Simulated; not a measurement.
# MnNi, LDA: a self-consistent calculation at fixed positions

Program: an electronic-structure code (development build), plane waves with its own PAW datasets. The cell is a known structure type with other elements put in, at an estimated volume. It was generated, and needn't be a real material.

## Input

Lengths are in Å, energies in eV and positions fractional. Keys for the starting density, mixing and convergence are left out.

```yaml
crystal:
  lattice:
    - [3.68468586, 1.84234293, 1.84234293]
    - [1.84234293, 3.68468586, 1.84234293]
    - [1.84234293, 1.84234293, 3.68468586]
  atoms:
    - { symbol: Mn, position: [0.0, 0.0, 0.0], spin: 3.3, spin_axis: [0.0, 0.0, 1.0] }
    - { symbol: Ni, position: [0.5, 0.5, 0.5], spin: 1.47, spin_axis: [1.0, 0.0, 0.0] }
kpoints:
  mp_grid: { grid: [8, 8, 8], shift: [0.0, 0.0, 0.0] }
magnetization:
  noncollinear: true
  spin_orbit: false
scf:
  occupations: { method: fermi_dirac }
hamiltonian:
  pseudopotentials: { kind: paw }
  xc: lda
basis:
  ecutwfc: 420
```

## Result

The moments were held by a constraint that the input above leaves out: spin_locking {"lock_directions": true}.

- Free energy: -9613.9067 eV per cell, -4806.9534 eV per atom (its zero depends on the PAW datasets)
- Energy extrapolated to zero smearing: -9613.8399 eV per cell
- Valence electrons: 33
- k-points at the start of the run: 65
- Spin: spinor wavefunctions
- Total spin moment of the cell: about (0.0, 0.0, 1.9) μB

Electrons near each atom are the smooth valence density's integral over a sphere (radii in Å: Mn 1.40, Ni 1.38). The spheres may overlap, only waves up to 11 Å⁻¹ are summed, and the values aren't ionic charges. The spin moments are the program's own, under a smooth weight round each atom that overlaps its neighbours', so an atom can show some of a neighbour's spin and they needn't add up to the total.

| Atom | Electrons | Spin moment (x, y, z), μB |
|---|---|---|
| Mn 1 | 14.65 | 0.00, 0.00, 1.74 |
| Ni 2 | 17.69 | 0.00, 0.00, 0.04 |

Long-wave Fourier components of the smooth valence density, as the integral over the cell of the density times exp(-iG·r), in electrons:

| h k l | d, Å | Re | Im |
|---|---|---|---|
| 1 1 1 | 4.255 | -3.19 | 0.00 |
| 0 0 1 | 2.222 | -3.11 | 0.00 |
| 1 0 0 | 2.222 | -3.11 | 0.00 |
| 0 1 0 | 2.222 | -3.11 | 0.00 |
| 2 2 2 | 2.127 | 18.9 | 0.00 |
| 0 1 1 | 2.127 | 18.8 | 0.00 |
| 1 0 1 | 2.127 | 18.8 | 0.00 |
| 1 1 0 | 2.127 | 18.8 | 0.00 |
| 1 1 2 | 1.842 | 16.5 | 0.00 |
| 2 1 1 | 1.842 | 16.5 | 0.00 |
| 1 2 1 | 1.842 | 16.5 | 0.00 |
| 2 1 2 | 1.691 | -2.77 | 0.00 |
| 2 2 1 | 1.691 | -2.77 | 0.00 |
| 1 2 2 | 1.691 | -2.77 | 0.00 |
